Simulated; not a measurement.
# Ni4CeCd, r2SCAN: a self-consistent calculation at fixed positions

Program: an electronic-structure code (development build), plane waves with its own PAW datasets. The cell matches entry 7222711 of the Crystallography Open Database, at 1.005 times its volume per atom.

## Input

Lengths are in Å, energies in eV and positions fractional. Keys for the starting density, mixing and convergence are left out.

```yaml
crystal:
  lattice:
    - [0.0, 3.54041422, 3.54041422]
    - [3.54041422, 0.0, 3.54041422]
    - [3.54041422, 3.54041422, 0.0]
  atoms:
    - { symbol: Ni, position: [0.62567, 0.62567, 0.62567] }
    - { symbol: Ni, position: [0.12299, 0.62567, 0.62567] }
    - { symbol: Ni, position: [0.62567, 0.62567, 0.12299] }
    - { symbol: Ni, position: [0.62567, 0.12299, 0.62567] }
    - { symbol: Ce, position: [0.25, 0.25, 0.25] }
    - { symbol: Cd, position: [0.0, 0.0, 0.0] }
kpoints:
  mp_grid: { grid: [5, 5, 5], shift: [0.0, 0.0, 0.0] }
magnetization:
  spin_polarized: true
scf:
  occupations: { method: fermi_dirac, width: 0.0655 }
hamiltonian:
  pseudopotentials: { kind: paw }
  xc: r2scan
basis:
  ecutwfc: 500
```

## Result

- Free energy: -38240.8668 eV per cell, -6373.4778 eV per atom (its zero depends on the PAW datasets)
- Energy extrapolated to zero smearing: -38240.8434 eV per cell
- Valence electrons: 104
- k-points at the start of the run: 10
- Spin: collinear
- Total spin moment of the cell: about 0.2 μB

Electrons near each atom are the smooth valence density's integral over a sphere (radii in Å: Ni 1.38, Ce 1.40, Cd 1.40). The spheres may overlap, only waves up to 11 Å⁻¹ are summed, and the values aren't ionic charges. The spin moments are the program's own, from other spheres that don't overlap.

| Atom | Electrons | Spin moment, μB |
|---|---|---|
| Ni 1 | 17.79 | 0.12 |
| Ni 2 | 17.79 | 0.12 |
| Ni 3 | 17.79 | 0.12 |
| Ni 4 | 17.79 | 0.12 |
| Ce 5 | 9.33 | -0.17 |
| Cd 6 | 18.78 | -0.01 |

Long-wave Fourier components of the smooth valence density, as the integral over the cell of the density times exp(-iG·r), in electrons:

| h k l | d, Å | Re | Im |
|---|---|---|---|
| 1 1 1 | 4.088 | -5.59 | -15.1 |
| 0 0 1 | 4.088 | -5.59 | 15.1 |
| 0 1 0 | 4.088 | -5.59 | 15.1 |
| 1 0 0 | 4.088 | -5.59 | 15.1 |
| 0 1 1 | 3.540 | 8.56 | 0.00 |
| 1 0 1 | 3.540 | 8.56 | 0.00 |
| 1 1 0 | 3.540 | 8.56 | 0.00 |
| 1 2 1 | 2.503 | 14.7 | 0.00 |
| 2 1 1 | 2.503 | 14.7 | 0.00 |
| 0 1 -1 | 2.503 | 14.7 | 0.00 |
| 1 0 -1 | 2.503 | 14.7 | 0.00 |
| 1 1 2 | 2.503 | 14.7 | 0.00 |
| 1 -1 0 | 2.503 | 14.7 | 0.00 |
| 0 1 2 | 2.135 | 25.7 | 17.4 |

This state isn't known to be the ground state. An open f shell has many self-consistent states, and a run often ends in a higher one.
